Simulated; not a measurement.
# Ni2Se2TlI3Zn3, a composed functional: a self-consistent calculation at fixed positions

Program: an electronic-structure code (development build), plane waves with its own PAW datasets. The cell is a stack of two films. It was generated, and needn't be a real material.

## Input

Lengths are in Å, energies in eV and positions fractional. Keys for the starting density, mixing and convergence are left out.

```yaml
crystal:
  lattice:
    - [6.505788, 0.02045, 0.019953]
    - [-0.532606, -3.914526, -0.013797]
    - [0.038529, 0.039328, 12.548338]
  atoms:
    - { symbol: Ni, position: [0.020246, 0.168603, 0.207836], spin: 2.0 }
    - { symbol: Ni, position: [0.938435, 0.629695, 0.048864], spin: 2.0 }
    - { symbol: Se, position: [0.739101, 0.025266, 0.077094] }
    - { symbol: Se, position: [0.218963, 0.818981, 0.170755] }
    - { symbol: Tl, position: [0.552018, 0.436129, 0.28833] }
    - { symbol: I, position: [0.480622, 0.973348, 0.464401] }
    - { symbol: I, position: [0.003792, 0.97949, 0.671725] }
    - { symbol: I, position: [0.496322, 0.94199, 0.8769] }
    - { symbol: Zn, position: [0.977614, 0.443139, 0.460873] }
    - { symbol: Zn, position: [0.494798, 0.468629, 0.653643] }
    - { symbol: Zn, position: [0.993363, 0.453215, 0.880686] }
kpoints:
  mp_grid: { grid: [3, 5, 2], shift: [0.5, 0.0, 0.5] }
magnetization:
  spin_polarized: true
scf:
  occupations: { method: fermi_dirac, width: 0.0683 }
hamiltonian:
  pseudopotentials: { kind: paw }
  xc: { exchange: { pbe: 0.26, b88: 0.74 }, correlation: pbesol }
basis:
  ecutwfc: 420
```

## Result

- Free energy: -66771.7844 eV per cell, -6070.1622 eV per atom (its zero depends on the PAW datasets)
- Energy extrapolated to zero smearing: -66771.7189 eV per cell
- Valence electrons: 168
- k-points at the start of the run: 15
- Spin: collinear, with every site's spin moment under 0.01 μB

Electrons near each atom are the smooth valence density's integral over a sphere (radii in Å: Ni 1.38, Se 1.40, Tl 1.40, I 1.40, Zn 1.40). The spheres may overlap, only waves up to 11 Å⁻¹ are summed, and the values aren't ionic charges.

| Atom | Electrons |
|---|---|
| Ni 1 | 17.62 |
| Ni 2 | 17.69 |
| Se 3 | 15.03 |
| Se 4 | 15.18 |
| Tl 5 | 11.23 |
| I 6 | 15.10 |
| I 7 | 15.02 |
| I 8 | 15.01 |
| Zn 9 | 10.82 |
| Zn 10 | 10.75 |
| Zn 11 | 10.92 |

Long-wave Fourier components of the smooth valence density, as its integral over the cell times exp(-iG·r), in electrons:

| h k l | d, Å | Re | Im |
|---|---|---|---|
| 0 0 1 | 12.548 | 18.3 | -18.3 |
| 1 0 0 | 6.444 | 19.5 | 7.05 |
| 0 0 2 | 6.274 | 1.91 | -22.3 |
| 1 0 1 | 5.744 | 20.0 | 0.25 |
| 1 0 -1 | 5.720 | 24.0 | 22.0 |
| 1 0 2 | 4.507 | -1.62 | -9.30 |
| 1 0 -2 | 4.483 | -2.20 | 46.1 |
| 0 0 3 | 4.183 | -16.8 | -2.86 |
| 0 1 0 | 3.913 | 15.0 | 3.96 |
| 0 1 -1 | 3.742 | 10.1 | 16.3 |
| 0 1 1 | 3.729 | 0.34 | 11.5 |
| 1 -1 0 | 3.570 | -22.6 | 2.59 |
| 1 0 3 | 3.517 | 13.9 | 9.88 |
| 1 0 -3 | 3.500 | -18.8 | 27.7 |

This state isn't known to be the ground state.
